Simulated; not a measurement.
# Co2BeGa, HSE06: a self-consistent calculation at fixed positions

Program: an electronic-structure code (development build), plane waves with its own PAW datasets. The cell is a known structure type with other elements put in, then strained and with its atoms displaced. It was generated, and needn't be a real material.

## Input

Lengths are in Å, energies in eV and positions fractional. Keys for the starting density, mixing and convergence are left out.

```yaml
crystal:
  lattice:
    - [-0.091112, 2.869954, 2.851592]
    - [2.816552, -0.052503, 2.812982]
    - [2.789894, 2.804686, -0.025844]
  atoms:
    - { symbol: Co, position: [0.211119, 0.257502, 0.286861] }
    - { symbol: Co, position: [0.696988, 0.787573, 0.738016] }
    - { symbol: Be, position: [0.527897, 0.450576, 0.543291] }
    - { symbol: Ga, position: [0.950829, 0.924096, 0.089523] }
kpoints:
  mp_grid: { grid: [3, 3, 3], shift: [0, 0, 0] }
magnetization:
  spin_polarized: false
scf:
  occupations: { method: methfessel_paxton, width: 0.156 }
hamiltonian:
  pseudopotentials: { kind: paw }
  xc: hse06
basis:
  ecutwfc: 420
```

## Result

The hybrid ran on the mesh above. Its free energy and density were then corrected to a 5×5×6 mesh, by adding the change that a PBE run showed between the two meshes.

- Free energy: -14123.4113 eV per cell, -3530.8528 eV per atom (its zero depends on the PAW datasets)
- Valence electrons: 49
- k-points at the start of the run: 14
- Spin: not polarised

Electrons near each atom are the smooth valence density's integral over a sphere (radii in Å: Co 1.39, Be 1.31, Ga 1.40). The spheres may overlap, only waves up to 11 Å⁻¹ are summed, and the values aren't ionic charges.

| Atom | Electrons |
|---|---|
| Co 1 | 16.84 |
| Co 2 | 16.96 |
| Be 3 | 1.99 |
| Ga 4 | 12.61 |

Long-wave Fourier components of the smooth valence density, as its integral over the cell times exp(-iG·r), in electrons:

| h k l | d, Å | Re | Im |
|---|---|---|---|
| 1 0 0 | 3.369 | 7.33 | 2.75 |
| 0 1 0 | 3.308 | 10.3 | 3.81 |
| 0 0 1 | 3.268 | 3.29 | -4.56 |
| 1 1 1 | 3.228 | 11.3 | 2.37 |
| 1 0 1 | 2.862 | -14.7 | -7.61 |
| 0 1 1 | 2.846 | -14.7 | 4.65 |
| 1 1 0 | 2.845 | -17.7 | 2.76 |
| 1 -1 0 | 2.061 | 24.6 | 6.88 |
| 1 0 -1 | 2.035 | 22.6 | 12.3 |
| 2 1 1 | 2.021 | 24.0 | 10.2 |
| 0 1 -1 | 2.014 | 22.1 | 4.83 |
| 1 2 1 | 1.990 | 24.3 | 3.07 |
| 1 1 2 | 1.978 | 24.8 | -2.47 |
| 2 0 1 | 1.749 | 9.84 | 2.27 |

This state isn't known to be the ground state.
